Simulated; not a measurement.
# ZnPtC6N6, LDA: a self-consistent calculation at fixed positions

Program: an electronic-structure code (development build), plane waves with its own PAW datasets. The cell matches entry 4100932 of the Crystallography Open Database, at 0.987 times its volume per atom.

## Input

Lengths are in Å, energies in eV and positions fractional. Keys for the starting density, mixing and convergence are left out.

```yaml
crystal:
  lattice:
    - [0.0, 5.23657075, 5.23657075]
    - [5.23657075, 0.0, 5.23657075]
    - [5.23657075, 5.23657075, 0.0]
  atoms:
    - { symbol: Zn, position: [0.5, 0.5, 0.5] }
    - { symbol: Pt, position: [0.0, 0.0, 0.0] }
    - { symbol: C, position: [0.1931, 0.1931, 0.8069] }
    - { symbol: C, position: [0.8069, 0.8069, 0.1931] }
    - { symbol: C, position: [0.8069, 0.1931, 0.1931] }
    - { symbol: C, position: [0.1931, 0.8069, 0.8069] }
    - { symbol: C, position: [0.1931, 0.8069, 0.1931] }
    - { symbol: C, position: [0.8069, 0.1931, 0.8069] }
    - { symbol: "N", position: [0.2967, 0.2967, 0.7033] }
    - { symbol: "N", position: [0.7033, 0.7033, 0.2967] }
    - { symbol: "N", position: [0.7033, 0.2967, 0.2967] }
    - { symbol: "N", position: [0.2967, 0.7033, 0.7033] }
    - { symbol: "N", position: [0.2967, 0.7033, 0.2967] }
    - { symbol: "N", position: [0.7033, 0.2967, 0.7033] }
kpoints:
  mp_grid: { grid: [3, 3, 3], shift: [0.0, 0.0, 0.0] }
magnetization:
  spin_polarized: false
scf:
  occupations: { method: fermi_dirac, width: 0.0143 }
  lower_state_search: "off"
hamiltonian:
  pseudopotentials: { kind: paw }
  xc: lda
basis:
  ecutwfc: 420
```

## Result

- Free energy: -19184.0975 eV per cell, -1370.2927 eV per atom (its zero depends on the PAW datasets)
- Energy extrapolated to zero smearing: -19184.0975 eV per cell
- Valence electrons: 84
- k-points at the start of the run: 4
- Spin: not polarised

Electrons near each atom are the smooth valence density's integral over a sphere (radii in Å: Zn 1.40, Pt 1.40, C 1.06, N 1.02). The spheres may overlap, only waves up to 11 Å⁻¹ are summed, and the values aren't ionic charges.

| Atom | Electrons |
|---|---|
| Zn 1 | 11.49 |
| Pt 2 | 17.79 |
| C 3 | 4.97 |
| C 4 | 4.97 |
| C 5 | 4.97 |
| C 6 | 4.97 |
| C 7 | 4.97 |
| C 8 | 4.97 |
| N 9 | 5.50 |
| N 10 | 5.50 |
| N 11 | 5.50 |
| N 12 | 5.50 |
| N 13 | 5.50 |
| N 14 | 5.50 |

Long-wave Fourier components of the smooth valence density, as its integral over the cell times exp(-iG·r), in electrons:

| h k l | d, Å | Re | Im |
|---|---|---|---|
| 0 0 1 | 6.047 | 4.07 | 0.00 |
| 0 1 0 | 6.047 | 4.07 | 0.00 |
| 1 0 0 | 6.047 | 4.07 | 0.00 |
| 1 1 1 | 6.047 | 4.07 | 0.00 |
| 0 1 1 | 5.237 | 43.6 | 0.00 |
| 1 0 1 | 5.237 | 43.6 | 0.00 |
| 1 1 0 | 5.237 | 43.6 | 0.00 |
| 0 1 -1 | 3.703 | 13.9 | 0.00 |
| 1 0 -1 | 3.703 | 13.9 | 0.00 |
| 1 1 2 | 3.703 | 13.9 | 0.00 |
| 1 -1 0 | 3.703 | 13.9 | 0.00 |
| 1 2 1 | 3.703 | 13.9 | 0.00 |
| 2 1 1 | 3.703 | 13.9 | 0.00 |
| 0 1 2 | 3.158 | 3.12 | 0.00 |

This state isn't known to be the ground state.
